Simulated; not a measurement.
# Pt4Sb4Er4, r2SCAN: a self-consistent calculation at fixed positions

Program: an electronic-structure code (development build), plane waves with its own PAW datasets. The cell is a known structure type with other elements put in, then strained and with its atoms displaced. It was generated, and needn't be a real material.

## Input

Lengths are in Å, energies in eV and positions fractional. Keys for the starting density, mixing and convergence are left out.

```yaml
crystal:
  lattice:
    - [6.978395, -0.08008, -0.153268]
    - [-0.048092, 4.355091, -0.086708]
    - [-0.175922, -0.165721, 8.416002]
  atoms:
    - { symbol: Pt, position: [0.257978, 0.269481, 0.378536] }
    - { symbol: Pt, position: [0.222422, 0.700202, 0.848521] }
    - { symbol: Pt, position: [0.785655, 0.235058, 0.114012] }
    - { symbol: Pt, position: [0.743292, 0.778667, 0.635642] }
    - { symbol: Sb, position: [0.0979, 0.266658, 0.057313] }
    - { symbol: Sb, position: [0.375825, 0.782845, 0.554035] }
    - { symbol: Sb, position: [0.618003, 0.254012, 0.447771] }
    - { symbol: Sb, position: [0.823315, 0.730064, 0.940897] }
    - { symbol: Er, position: [0.064369, 0.242993, 0.672233] }
    - { symbol: Er, position: [0.447451, 0.728901, 0.168678] }
    - { symbol: Er, position: [0.50241, 0.302777, 0.811441] }
    - { symbol: Er, position: [0.966941, 0.771374, 0.323226] }
kpoints:
  mp_grid: { grid: [3, 4, 2], shift: [0.5, 0.5, 0.5] }
magnetization:
  spin_polarized: false
scf:
  occupations: { method: fermi_dirac, width: 0.0149 }
  lower_state_search: standard
hamiltonian:
  pseudopotentials: { kind: paw }
  xc: r2scan
basis:
  ecutwfc: 500
```

## Result

- Free energy: -124537.5091 eV per cell, -10378.1258 eV per atom (its zero depends on the PAW datasets)
- Energy extrapolated to zero smearing: -124537.4592 eV per cell
- Valence electrons: 220
- k-points at the start of the run: 12
- Spin: not polarised

Electrons near each atom are the smooth valence density's integral over a sphere (radii in Å: Pt 1.40, Sb 1.40, Er 1.40). The spheres may overlap, only waves up to 11 Å⁻¹ are summed, and the values aren't ionic charges.

| Atom | Electrons |
|---|---|
| Pt 1 | 17.25 |
| Pt 2 | 17.22 |
| Pt 3 | 17.44 |
| Pt 4 | 17.18 |
| Sb 5 | 13.54 |
| Sb 6 | 13.39 |
| Sb 7 | 13.30 |
| Sb 8 | 13.36 |
| Er 9 | 20.14 |
| Er 10 | 19.99 |
| Er 11 | 20.13 |
| Er 12 | 20.02 |

Long-wave Fourier components of the smooth valence density, as its integral over the cell times exp(-iG·r), in electrons:

| h k l | d, Å | Re | Im |
|---|---|---|---|
| 0 0 1 | 8.405 | -2.08 | 4.85 |
| 1 0 0 | 6.972 | 1.51 | -6.21 |
| 1 0 -1 | 5.485 | 0.90 | 11.1 |
| 1 0 1 | 5.255 | 7.72 | 1.50 |
| 0 1 0 | 4.352 | -7.72 | -0.40 |
| 0 0 2 | 4.202 | -11.6 | -3.80 |
| 0 1 -1 | 3.930 | -16.8 | 6.18 |
| 0 1 1 | 3.802 | -3.88 | -3.83 |
| 1 -1 0 | 3.732 | 13.2 | 10.7 |
| 1 0 -2 | 3.671 | -18.8 | 11.2 |
| 1 1 0 | 3.653 | 0.83 | 4.46 |
| 1 0 2 | 3.532 | 17.0 | 8.45 |
| 2 0 0 | 3.486 | 4.71 | 4.06 |
| 1 -1 1 | 3.425 | -9.61 | 15.7 |

This state isn't known to be the ground state.
